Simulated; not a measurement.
# MgI, PBE: a self-consistent calculation at fixed positions

Program: an electronic-structure code (development build), plane waves with its own PAW datasets. The cell is a known structure type with other elements put in, then strained and with its atoms displaced. It was generated, and needn't be a real material.

## Input

Lengths are in Å, energies in eV and positions fractional. Keys for the starting density, mixing and convergence are left out.

```yaml
crystal:
  lattice:
    - [4.233577, -0.010426, 0.006647]
    - [-0.010426, 4.203751, 0.009863]
    - [0.006647, 0.009863, 4.183365]
  atoms:
    - { symbol: Mg, position: [0.988633, 0.001482, 0.014253] }
    - { symbol: I, position: [0.517485, 0.486163, 0.520595] }
kpoints:
  mp_grid: { grid: [4, 4, 4], shift: [0.5, 0.5, 0.0] }
magnetization:
  spin_polarized: false
scf:
  occupations: { method: fermi_dirac, width: 0.0118 }
  lower_state_search: "off"
hamiltonian:
  pseudopotentials: { kind: paw }
  xc: pbe
basis:
  ecutwfc: 420
```

## Result

- Free energy: -9437.0214 eV per cell, -4718.5107 eV per atom (its zero depends on the PAW datasets)
- Energy extrapolated to zero smearing: -9437.0204 eV per cell
- Valence electrons: 27
- k-points at the start of the run: 32
- Spin: not polarised

Electrons near each atom are the smooth valence density's integral over a sphere (radii in Å: Mg 1.40, I 1.40). The spheres may overlap, only waves up to 11 Å⁻¹ are summed, and the values aren't ionic charges.

| Atom | Electrons |
|---|---|
| Mg 1 | 8.58 |
| I 2 | 15.00 |

Long-wave Fourier components of the smooth valence density, as its integral over the cell times exp(-iG·r), in electrons:

| h k l | d, Å | Re | Im |
|---|---|---|---|
| 1 0 0 | 4.234 | -4.79 | 1.97 |
| 0 1 0 | 4.204 | -4.77 | -1.18 |
| 0 0 1 | 4.183 | -4.75 | 0.94 |
| 1 -1 0 | 2.990 | 16.9 | -1.41 |
| 1 0 1 | 2.980 | 16.7 | -2.50 |
| 1 1 0 | 2.976 | 17.0 | 0.20 |
| 0 1 1 | 2.972 | 16.9 | -1.11 |
| 1 0 -1 | 2.971 | 16.9 | 1.31 |
| 0 1 -1 | 2.958 | 16.7 | 2.70 |
| 1 -1 -1 | 2.434 | -1.82 | 1.64 |
| 1 -1 1 | 2.432 | -1.31 | 2.56 |
| 1 1 1 | 2.431 | -1.65 | 1.06 |
| 1 1 -1 | 2.418 | -1.74 | 0.10 |
| 2 0 0 | 2.117 | 12.7 | -0.66 |

This state isn't known to be the ground state.
